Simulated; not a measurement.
# SnB4O8, r2SCAN: a self-consistent calculation at fixed positions

Program: an electronic-structure code (development build), plane waves with its own PAW datasets. The cell is a known structure type with other elements put in, at an estimated volume. It was generated, and needn't be a real material.

## Input

Lengths are in Å, energies in eV and positions fractional. Keys for the starting density, mixing and convergence are left out.

```yaml
crystal:
  lattice:
    - [0.0, 2.780033, 0.0]
    - [5.628989, -1.390017, 0.0]
    - [-0.626113, 1.390017, -7.128949]
  atoms:
    - { symbol: Sn, position: [0.0, 0.0, 0.0] }
    - { symbol: B, position: [0.7576, 0.1556, 0.6404] }
    - { symbol: B, position: [0.2424, 0.8444, 0.3596] }
    - { symbol: B, position: [0.4621, 0.6433, 0.7191] }
    - { symbol: B, position: [0.5379, 0.3567, 0.2809] }
    - { symbol: O, position: [0.1627, 0.1071, 0.7817] }
    - { symbol: O, position: [0.8373, 0.8929, 0.2183] }
    - { symbol: O, position: [0.6446, 0.8274, 0.5382] }
    - { symbol: O, position: [0.3554, 0.1726, 0.4618] }
    - { symbol: O, position: [0.4403, 0.8068, 0.9262] }
    - { symbol: O, position: [0.5597, 0.1932, 0.0738] }
    - { symbol: O, position: [0.8912, 0.476, 0.6936] }
    - { symbol: O, position: [0.1088, 0.524, 0.3064] }
kpoints:
  mp_grid: { grid: [7, 3, 3], shift: [0.5, 0.5, 0.0] }
magnetization:
  spin_polarized: false
scf:
  occupations: { method: gaussian, width: 0.0249 }
  lower_state_search: "off"
hamiltonian:
  pseudopotentials: { kind: paw }
  xc: r2scan
basis:
  ecutwfc: 500
```

## Result

- Free energy: -11204.9611 eV per cell, -861.9201 eV per atom (its zero depends on the PAW datasets)
- Energy extrapolated to zero smearing: -11204.9611 eV per cell
- Valence electrons: 74
- k-points at the start of the run: 32
- Spin: not polarised

Electrons near each atom are the smooth valence density's integral over a sphere (radii in Å: Sn 1.40, B 1.15, O 0.95). The spheres may overlap, only waves up to 11 Å⁻¹ are summed, and the values aren't ionic charges.

| Atom | Electrons |
|---|---|
| Sn 1 | 15.70 |
| B 2 | 2.62 |
| B 3 | 2.62 |
| B 4 | 2.96 |
| B 5 | 2.96 |
| O 6 | 5.99 |
| O 7 | 5.99 |
| O 8 | 5.69 |
| O 9 | 5.69 |
| O 10 | 6.09 |
| O 11 | 6.09 |
| O 12 | 5.73 |
| O 13 | 5.73 |

Long-wave Fourier components of the smooth valence density, as its integral over the cell times exp(-iG·r), in electrons:

| h k l | d, Å | Re | Im |
|---|---|---|---|
| 0 0 1 | 7.129 | 5.79 | 0.00 |
| 0 1 0 | 5.607 | 18.0 | 0.00 |
| 0 1 -1 | 4.608 | 12.6 | 0.00 |
| 0 1 1 | 4.231 | 13.9 | 0.00 |
| 0 0 2 | 3.564 | 4.30 | 0.00 |
| 0 1 -2 | 3.135 | 18.2 | 0.00 |
| 0 1 2 | 2.896 | 11.6 | 0.00 |
| 0 2 0 | 2.804 | 5.38 | 0.00 |
| 0 2 -1 | 2.691 | -0.07 | 0.00 |
| 1 -1 1 | 2.662 | 3.73 | 0.00 |
| 1 0 0 | 2.662 | 3.73 | 0.00 |
| 1 0 1 | 2.641 | 5.18 | 0.00 |
| 1 -1 0 | 2.641 | 5.18 | 0.00 |
| 0 2 1 | 2.535 | 7.91 | 0.00 |

This state isn't known to be the ground state.
